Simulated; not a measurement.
# Cu2Sb2, PBE +U: a self-consistent calculation at fixed positions

Program: an electronic-structure code (development build), plane waves with its own PAW datasets. The cell is a known structure type with other elements put in, at an estimated volume. It was generated, and needn't be a real material.

## Input

Lengths are in Å, energies in eV and positions fractional. Keys for the starting density, mixing and convergence are left out.

```yaml
crystal:
  lattice:
    - [2.77591193, 2.77591193, 0.0]
    - [-2.77591193, 2.77591193, 0.0]
    - [0.0, 0.0, 5.55182387]
  atoms:
    - { symbol: Cu, position: [0.0, 0.0, 0.0], spin: 2.0 }
    - { symbol: Cu, position: [0.5, 0.5, 0.5], spin: 2.0 }
    - { symbol: Sb, position: [0.0, 0.0, 0.5] }
    - { symbol: Sb, position: [0.5, 0.5, 0.0] }
kpoints:
  mp_grid: { grid: [5, 5, 3], shift: [0.5, 0.5, 0.5] }
magnetization:
  spin_polarized: true
scf:
  occupations: { method: fermi_dirac, width: 0.0148 }
hamiltonian:
  pseudopotentials: { kind: paw }
  xc: pbe
  hubbard:
    projectors: all-electron-ortho-atomic
    sites: [{ species: Cu, l: d, u_eff: 5.13 }]
basis:
  ecutwfc: 420
```

## Result

- Free energy: -26217.5471 eV per cell, -6554.3868 eV per atom (its zero depends on the PAW datasets)
- Energy extrapolated to zero smearing: -26217.5462 eV per cell
- Valence electrons: 68
- k-points at the start of the run: 12
- Spin: collinear, with every site's spin moment under 0.01 μB

Electrons near each atom are the smooth valence density's integral over a sphere (radii in Å: Cu 1.40, Sb 1.40). The spheres may overlap, only waves up to 11 Å⁻¹ are summed, and the values aren't ionic charges.

| Atom | Electrons |
|---|---|
| Cu 1 | 18.44 |
| Cu 2 | 18.44 |
| Sb 3 | 12.95 |
| Sb 4 | 12.95 |

Long-wave Fourier components of the smooth valence density, as its integral over the cell times exp(-iG·r), in electrons:

| h k l | d, Å | Re | Im |
|---|---|---|---|
| 0 1 1 | 3.205 | 11.4 | 0.00 |
| 0 1 -1 | 3.205 | 11.4 | 0.00 |
| 1 0 1 | 3.205 | 11.4 | 0.00 |
| 1 0 -1 | 3.205 | 11.4 | 0.00 |
| 0 0 2 | 2.776 | 44.5 | 0.00 |
| 1 -1 0 | 2.776 | 44.5 | 0.00 |
| 1 1 0 | 2.776 | 44.5 | 0.00 |
| 1 -1 2 | 1.963 | 33.9 | 0.00 |
| 1 -1 -2 | 1.963 | 33.9 | 0.00 |
| 1 1 2 | 1.963 | 33.9 | 0.00 |
| 1 1 -2 | 1.963 | 33.9 | 0.00 |
| 0 2 0 | 1.963 | 34.0 | 0.00 |
| 2 0 0 | 1.963 | 34.0 | 0.00 |
| 0 1 3 | 1.674 | 10.2 | 0.00 |

This state isn't known to be the ground state.
